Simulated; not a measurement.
# Fe2Ge2S2O2, PBEsol with spin-orbit coupling: a self-consistent calculation at fixed positions

Program: an electronic-structure code (development build), plane waves with its own PAW datasets. The cell is a known structure type with other elements put in, at an estimated volume. It was generated, and needn't be a real material.

## Input

Lengths are in Å, energies in eV and positions fractional. Keys for the starting density, mixing and convergence are left out.

```yaml
crystal:
  lattice:
    - [1.812447, 3.139249, 0.0]
    - [-1.812447, 3.139249, 0.0]
    - [0.0, 0.0, 10.964822]
  atoms:
    - { symbol: Fe, position: [0.0, 0.0, 0.44016], spin: 4, spin_axis: [0.0, 0.0, 1.0] }
    - { symbol: Fe, position: [0.0, 0.0, 0.94016], spin: -4, spin_axis: [0.0, 0.0, 1.0] }
    - { symbol: Ge, position: [0.33333, 0.33334, 0.70707] }
    - { symbol: Ge, position: [0.66667, 0.66666, 0.20707] }
    - { symbol: S, position: [0.66667, 0.66666, 0.52821] }
    - { symbol: S, position: [0.33333, 0.33334, 0.02821] }
    - { symbol: O, position: [0.0, 0.0, 0.2756] }
    - { symbol: O, position: [0.0, 0.0, 0.7756] }
kpoints:
  mp_grid: { grid: [6, 6, 2], shift: [0.0, 0.0, 0.0] }
magnetization:
  noncollinear: true
  spin_orbit: true
scf:
  occupations: { method: fermi_dirac }
hamiltonian:
  pseudopotentials: { kind: paw_fr }
  xc: pbesol
basis:
  ecutwfc: 420
```

## Result

- Free energy: -20295.3456 eV per cell, -2536.9182 eV per atom (its zero depends on the PAW datasets)
- Energy extrapolated to zero smearing: -20295.2594 eV per cell
- Valence electrons: 84
- k-points at the start of the run: 20
- Spin: spinor wavefunctions
- Total spin moment of the cell: about (0.0, 0.0, 0.0) μB

Electrons near each atom are the smooth valence density's integral over a sphere (radii in Å: Fe 1.40, Ge 1.40, S 1.32, O 0.95). The spheres may overlap, only waves up to 11 Å⁻¹ are summed, and the values aren't ionic charges. The spin moments are the program's own, under a smooth weight round each atom that overlaps its neighbours', so an atom can show some of a neighbour's spin and they needn't add up to the total.

| Atom | Electrons | Spin moment (x, y, z), μB |
|---|---|---|
| Fe 1 | 15.99 | 0.00, 0.00, 3.01 |
| Fe 2 | 15.99 | 0.00, 0.00, -3.01 |
| Ge 3 | 12.58 | 0.00, 0.00, 0.02 |
| Ge 4 | 12.58 | 0.00, 0.00, -0.02 |
| S 5 | 5.48 | 0.00, 0.00, 0.23 |
| S 6 | 5.48 | 0.00, 0.00, -0.23 |
| O 7 | 5.64 | 0.00, 0.00, 0.37 |
| O 8 | 5.64 | 0.00, 0.00, -0.37 |

Long-wave Fourier components of the smooth valence density, as its integral over the cell times exp(-iG·r), in electrons:

| h k l | d, Å | Re | Im |
|---|---|---|---|
| 0 0 2 | 5.482 | -1.61 | 7.07 |
| 0 1 0 | 3.139 | 19.7 | 0.00 |
| 1 0 0 | 3.139 | 19.7 | 0.00 |
| 1 1 0 | 3.139 | 19.7 | 0.00 |
| 0 1 1 | 3.018 | 15.2 | -0.04 |
| 0 1 -1 | 3.018 | -15.2 | -0.04 |
| 1 0 1 | 3.018 | 15.2 | -0.04 |
| 1 0 -1 | 3.018 | -15.2 | -0.04 |
| 1 1 1 | 3.018 | -15.2 | 0.04 |
| 1 1 -1 | 3.018 | 15.2 | 0.04 |
| 0 0 4 | 2.741 | 20.1 | 29.8 |
| 0 1 2 | 2.724 | 13.5 | 22.6 |
| 0 1 -2 | 2.724 | 13.5 | -22.6 |
| 1 0 2 | 2.724 | 13.5 | 22.6 |

This state isn't known to be the ground state.
